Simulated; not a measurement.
# TiO3Eu, a composed functional: a self-consistent calculation at fixed positions

Program: an electronic-structure code (development build), plane waves with its own PAW datasets. The cell is a slab in vacuum. It was generated, and needn't be a real material.

## Input

Lengths are in Å, energies in eV and positions fractional. Keys for the starting density, mixing and convergence are left out.

```yaml
crystal:
  lattice:
    - [3.884158, 0.0, 0.0]
    - [-0.112234, -3.817998, 0.0]
    - [0.0, 0.0, 13.077803]
  atoms:
    - { symbol: Ti, position: [0.485091, 0.522332, 0.217342] }
    - { symbol: O, position: [0.969351, 0.496471, 0.222246] }
    - { symbol: O, position: [0.487334, 0.505979, 0.075705] }
    - { symbol: O, position: [0.45531, 0.010031, 0.214196] }
    - { symbol: Eu, position: [0.018797, 0.007167, 0.076055] }
kpoints:
  mp_grid: { grid: [5, 5, 1], shift: [0.0, 0.5, 0.0] }
magnetization:
  spin_polarized: false
scf:
  occupations: { method: fermi_dirac, width: 0.0341 }
  lower_state_search: "off"
hamiltonian:
  pseudopotentials: { kind: paw }
  xc: { exchange: rpbe, correlation: lda }
basis:
  ecutwfc: 420
```

## Result

- Free energy: -13108.5808 eV per cell, -2621.7162 eV per atom (its zero depends on the PAW datasets)
- Energy extrapolated to zero smearing: -13108.5569 eV per cell
- Valence electrons: 47
- k-points at the start of the run: 13
- Spin: not polarised

Electrons near each atom are the smooth valence density's integral over a sphere (radii in Å: Ti 1.40, O 0.95, Eu 1.40). The spheres may overlap, only waves up to 11 Å⁻¹ are summed, and the values aren't ionic charges.

| Atom | Electrons |
|---|---|
| Ti 1 | 12.09 |
| O 2 | 5.75 |
| O 3 | 5.70 |
| O 4 | 5.79 |
| Eu 5 | 14.73 |

Long-wave Fourier components of the smooth valence density, as its integral over the cell times exp(-iG·r), in electrons:

| h k l | d, Å | Re | Im |
|---|---|---|---|
| 0 0 1 | 13.078 | 24.5 | -33.2 |
| 0 0 2 | 6.539 | -8.47 | -25.3 |
| 0 0 3 | 4.359 | -8.84 | -1.53 |
| 1 0 0 | 3.882 | -1.84 | -3.02 |
| 0 1 0 | 3.818 | -1.87 | 0.41 |
| 1 0 1 | 3.722 | 1.53 | 3.05 |
| 1 0 -1 | 3.722 | 5.46 | -6.78 |
| 0 1 1 | 3.665 | 4.54 | 4.91 |
| 0 1 -1 | 3.665 | 3.44 | -5.16 |
| 1 0 2 | 3.338 | 8.02 | -1.05 |
| 1 0 -2 | 3.338 | 11.9 | 1.14 |
| 0 1 2 | 3.297 | 10.3 | -2.77 |
| 0 1 -2 | 3.297 | 10.3 | 1.21 |
| 0 0 4 | 3.269 | 6.88 | -1.97 |

This state isn't known to be the ground state.
